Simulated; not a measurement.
# LuPb3, r2SCAN: a self-consistent calculation at fixed positions

Program: an electronic-structure code (development build), plane waves with its own PAW datasets. The cell is a known structure type with other elements put in, at an estimated volume. It was generated, and needn't be a real material.

## Input

Lengths are in Å, energies in eV and positions fractional. Keys for the starting density, mixing and convergence are left out.

```yaml
crystal:
  lattice:
    - [4.83351, 0.0, 0.0]
    - [0.0, 4.83351, 0.0]
    - [0.0, 0.0, 4.83351]
  atoms:
    - { symbol: Lu, position: [0.0, 0.0, 0.0] }
    - { symbol: Pb, position: [0.0, 0.5, 0.5] }
    - { symbol: Pb, position: [0.5, 0.0, 0.5] }
    - { symbol: Pb, position: [0.5, 0.5, 0.0] }
kpoints:
  mp_grid: { grid: [4, 4, 4], shift: [0.5, 0.5, 0.5] }
magnetization:
  spin_polarized: false
scf:
  occupations: { method: gaussian, width: 0.0256 }
  lower_state_search: "off"
hamiltonian:
  pseudopotentials: { kind: paw }
  xc: r2scan
basis:
  ecutwfc: 500
```

## Result

- Free energy: -50507.2015 eV per cell, -12626.8004 eV per atom (its zero depends on the PAW datasets)
- Energy extrapolated to zero smearing: -50507.2015 eV per cell
- Valence electrons: 67
- k-points at the start of the run: 4
- Spin: not polarised

Electrons near each atom are the smooth valence density's integral over a sphere (radii in Å: Lu 1.40, Pb 1.40). The spheres may overlap, only waves up to 11 Å⁻¹ are summed, and the values aren't ionic charges.

| Atom | Electrons |
|---|---|
| Lu 1 | 22.71 |
| Pb 2 | 12.07 |
| Pb 3 | 12.07 |
| Pb 4 | 12.07 |

Long-wave Fourier components of the smooth valence density, as its integral over the cell times exp(-iG·r), in electrons:

| h k l | d, Å | Re | Im |
|---|---|---|---|
| 0 0 1 | 4.833 | 10.3 | 0.00 |
| 0 1 0 | 4.833 | 10.3 | 0.00 |
| 1 0 0 | 4.833 | 10.3 | 0.00 |
| 0 1 1 | 3.418 | 9.76 | 0.00 |
| 0 1 -1 | 3.418 | 9.76 | 0.00 |
| 1 0 1 | 3.418 | 9.76 | 0.00 |
| 1 0 -1 | 3.418 | 9.76 | 0.00 |
| 1 1 0 | 3.418 | 9.76 | 0.00 |
| 1 -1 0 | 3.418 | 9.76 | 0.00 |
| 1 1 1 | 2.791 | 37.1 | 0.00 |
| 1 1 -1 | 2.791 | 37.1 | 0.00 |
| 1 -1 1 | 2.791 | 37.1 | 0.00 |
| 1 -1 -1 | 2.791 | 37.1 | 0.00 |
| 0 0 2 | 2.417 | 32.0 | 0.00 |

This state isn't known to be the ground state.
